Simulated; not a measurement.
# Sb2NdNi2, PBE: a self-consistent calculation at fixed positions

Program: an electronic-structure code (development build), plane waves with its own PAW datasets. The cell is strained, with displaced atoms. It was generated, and needn't be a real material.

## Input

Lengths are in Å, energies in eV and positions fractional. Keys for the starting density, mixing and convergence are left out.

```yaml
crystal:
  lattice:
    - [0.041624, 4.287724, -0.116149]
    - [4.156735, 0.041624, -0.019756]
    - [2.12196, 2.298604, -4.808024]
  atoms:
    - { symbol: Sb, position: [0.390998, 0.368624, 0.262334] }
    - { symbol: Sb, position: [0.645084, 0.59544, 0.736429] }
    - { symbol: Nd, position: [0.991687, 0.01283, 0.008993] }
    - { symbol: Ni, position: [0.762775, 0.234068, 0.504791] }
    - { symbol: Ni, position: [0.233512, 0.778322, 0.509695] }
kpoints:
  mp_grid: { grid: [5, 5, 4], shift: [0.5, 0.0, 0.0] }
magnetization:
  spin_polarized: false
scf:
  occupations: { method: fermi_dirac }
  lower_state_search: "off"
hamiltonian:
  pseudopotentials: { kind: paw }
  xc: pbe
basis:
  ecutwfc: 420
```

## Result

- Free energy: -31978.8090 eV per cell, -6395.7618 eV per atom (its zero depends on the PAW datasets)
- Energy extrapolated to zero smearing: -31978.5135 eV per cell
- Valence electrons: 80
- k-points at the start of the run: 51
- Spin: not polarised

Electrons near each atom are the smooth valence density's integral over a sphere (radii in Å: Sb 1.40, Nd 1.40, Ni 1.38). The spheres may overlap, only waves up to 11 Å⁻¹ are summed, and the values aren't ionic charges.

| Atom | Electrons |
|---|---|
| Sb 1 | 13.73 |
| Sb 2 | 13.77 |
| Nd 3 | 11.68 |
| Ni 4 | 18.24 |
| Ni 5 | 18.26 |

Long-wave Fourier components of the smooth valence density, as its integral over the cell times exp(-iG·r), in electrons:

| h k l | d, Å | Re | Im |
|---|---|---|---|
| 0 0 1 | 4.735 | -23.9 | 0.88 |
| 1 0 1 | 3.985 | -7.67 | 1.61 |
| 1 0 0 | 3.823 | -3.39 | 2.16 |
| 0 1 1 | 3.818 | -8.59 | -2.24 |
| 0 1 0 | 3.793 | -3.23 | -2.66 |
| 1 1 1 | 3.012 | -3.14 | 1.51 |
| 1 -1 0 | 2.954 | -3.09 | -4.43 |
| 1 0 2 | 2.610 | 19.5 | -1.78 |
| 1 1 2 | 2.595 | 26.8 | -3.77 |
| 1 -1 1 | 2.543 | 29.5 | 0.54 |
| 0 1 2 | 2.524 | 22.0 | 0.03 |
| 0 1 -1 | 2.503 | 12.6 | 1.03 |
| 1 1 0 | 2.491 | 30.4 | -0.82 |
| 1 0 -1 | 2.476 | 13.6 | -0.96 |

This state isn't known to be the ground state.
